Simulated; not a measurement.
# Zr2Al4C5, RPBE: a self-consistent calculation at fixed positions

Program: an electronic-structure code (development build), plane waves with its own PAW datasets. The cell is a known structure type with other elements put in, at an estimated volume, with no exact symmetry. It was generated, and needn't be a real material.

## Input

Lengths are in Å, energies in eV and positions fractional. Keys for the starting density, mixing and convergence are left out.

```yaml
crystal:
  lattice:
    - [3.15658378, 0.06224682, 0.0049494]
    - [-1.52438467, 2.80738027, -0.03925189]
    - [-1.53998657, 0.74054253, 13.81363576]
  atoms:
    - { symbol: Zr, position: [0.62724, 0.355041, 0.891831] }
    - { symbol: Al, position: [0.192579, 0.837068, 0.527911] }
    - { symbol: Al, position: [0.366439, 0.609915, 0.055815] }
    - { symbol: C, position: [0.995681, 0.983748, 0.995332] }
    - { symbol: C, position: [0.271783, 0.725265, 0.797296] }
    - { symbol: Al, position: [0.055267, 0.940769, 0.210056] }
    - { symbol: Zr, position: [0.904465, 0.088849, 0.693152] }
    - { symbol: C, position: [0.524975, 0.452496, 0.596084] }
    - { symbol: C, position: [0.40417, 0.618429, 0.195818] }
    - { symbol: Al, position: [0.408163, 0.511689, 0.349177] }
    - { symbol: C, position: [0.105337, 0.852329, 0.385932] }
kpoints:
  mp_grid: { grid: [6, 6, 2], shift: [0.0, 0.0, 0.5] }
magnetization:
  spin_polarized: false
scf:
  occupations: { method: fermi_dirac }
  lower_state_search: "off"
hamiltonian:
  pseudopotentials: { kind: paw }
  xc: rpbe
basis:
  ecutwfc: 420
```

## Result

- Free energy: -11806.6231 eV per cell, -1073.3294 eV per atom (its zero depends on the PAW datasets)
- Energy extrapolated to zero smearing: -11806.5922 eV per cell
- Valence electrons: 56
- k-points at the start of the run: 36
- Spin: not polarised

Electrons near each atom are the smooth valence density's integral over a sphere (radii in Å: Zr 1.40, Al 1.40, C 1.06). The spheres may overlap, only waves up to 11 Å⁻¹ are summed, and the values aren't ionic charges.

| Atom | Electrons |
|---|---|
| Zr 1 | 10.45 |
| Al 2 | 2.82 |
| Al 3 | 3.06 |
| C 4 | 4.01 |
| C 5 | 3.92 |
| Al 6 | 3.41 |
| Zr 7 | 10.41 |
| C 8 | 4.00 |
| C 9 | 4.30 |
| Al 10 | 3.24 |
| C 11 | 4.09 |

Long-wave Fourier components of the smooth valence density, as its integral over the cell times exp(-iG·r), in electrons:

| h k l | d, Å | Re | Im |
|---|---|---|---|
| 0 0 1 | 13.825 | 4.06 | 12.4 |
| 0 0 2 | 6.912 | -4.96 | 2.38 |
| 0 0 3 | 4.608 | 4.03 | 4.02 |
| 0 0 4 | 3.456 | -5.28 | 8.10 |
| 0 1 0 | 2.834 | 0.55 | -1.14 |
| 0 1 1 | 2.800 | 4.62 | -0.27 |
| 1 0 0 | 2.796 | 0.19 | 1.37 |
| 1 0 -1 | 2.782 | 3.36 | 0.90 |
| 0 0 5 | 2.765 | 0.97 | -0.22 |
| 0 1 -1 | 2.754 | -8.44 | -3.28 |
| 1 -1 -1 | 2.704 | -0.48 | -1.86 |
| 1 0 1 | 2.700 | -8.10 | 2.71 |
| 1 -1 0 | 2.695 | 4.22 | -0.85 |
| 1 0 -2 | 2.664 | -1.01 | 2.70 |

This state isn't known to be the ground state.
